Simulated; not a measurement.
# BaF8B2, a composed functional: a self-consistent calculation at fixed positions

Program: an electronic-structure code (development build), plane waves with its own PAW datasets. The cell is strained, with displaced atoms. It was generated, and needn't be a real material.

## Input

Lengths are in Å, energies in eV and positions fractional. Keys for the starting density, mixing and convergence are left out.

```yaml
crystal:
  lattice:
    - [0.054869, 5.069186, -0.055389]
    - [6.094955, -2.466121, 0.110781]
    - [1.676212, 0.068241, -4.441099]
  atoms:
    - { symbol: Ba, position: [0.004218, 0.999887, 0.002662] }
    - { symbol: F, position: [0.599932, 0.199343, 0.075279] }
    - { symbol: F, position: [0.400579, 0.798097, 0.929896] }
    - { symbol: F, position: [0.767551, 0.541104, 0.148755] }
    - { symbol: F, position: [0.230562, 0.460816, 0.846035] }
    - { symbol: F, position: [0.389782, 0.23282, 0.470977] }
    - { symbol: F, position: [0.15523, 0.768105, 0.533393] }
    - { symbol: F, position: [0.614141, 0.773018, 0.532844] }
    - { symbol: F, position: [0.8466, 0.233118, 0.463052] }
    - { symbol: B, position: [0.652153, 0.304639, 0.292774] }
    - { symbol: B, position: [0.348674, 0.690595, 0.703428] }
kpoints:
  mp_grid: { grid: [4, 3, 4], shift: [0.5, 0.0, 0.0] }
magnetization:
  spin_polarized: false
scf:
  occupations: { method: fermi_dirac, width: 0.1408 }
  lower_state_search: "off"
hamiltonian:
  pseudopotentials: { kind: paw }
  xc: { exchange: r2scan, correlation: pbesol }
basis:
  ecutwfc: 500
```

## Result

- Free energy: -12794.6789 eV per cell, -1163.1526 eV per atom (its zero depends on the PAW datasets)
- Energy extrapolated to zero smearing: -12794.6789 eV per cell
- Valence electrons: 72
- k-points at the start of the run: 24
- Spin: not polarised

Electrons near each atom are the smooth valence density's integral over a sphere (radii in Å: Ba 1.40, F 0.96, B 1.15). The spheres may overlap, only waves up to 11 Å⁻¹ are summed, and the values aren't ionic charges.

| Atom | Electrons |
|---|---|
| Ba 1 | 7.27 |
| F 2 | 6.90 |
| F 3 | 6.87 |
| F 4 | 6.91 |
| F 5 | 6.93 |
| F 6 | 6.89 |
| F 7 | 6.87 |
| F 8 | 6.90 |
| F 9 | 6.88 |
| B 10 | 6.22 |
| B 11 | 6.22 |

Long-wave Fourier components of the smooth valence density, as its integral over the cell times exp(-iG·r), in electrons:

| h k l | d, Å | Re | Im |
|---|---|---|---|
| 0 1 0 | 5.757 | -0.23 | 0.07 |
| 1 0 0 | 4.660 | -7.54 | -0.05 |
| 1 -1 0 | 4.616 | -7.39 | 0.04 |
| 0 0 1 | 4.463 | -1.32 | -0.17 |
| 0 1 1 | 4.307 | -11.5 | -0.07 |
| 1 0 1 | 3.513 | 14.6 | -0.05 |
| 1 -1 -1 | 3.412 | 14.1 | -0.35 |
| 1 1 0 | 3.079 | 6.69 | 0.10 |
| 0 1 -1 | 3.059 | 6.87 | 0.43 |
| 1 -2 0 | 3.041 | 6.71 | -0.06 |
| 1 -1 1 | 3.037 | -14.7 | 0.05 |
| 1 0 -1 | 2.995 | -15.3 | 0.05 |
| 1 1 1 | 2.961 | -0.78 | -0.82 |
| 0 2 1 | 2.912 | 15.0 | -0.42 |

This state isn't known to be the ground state.
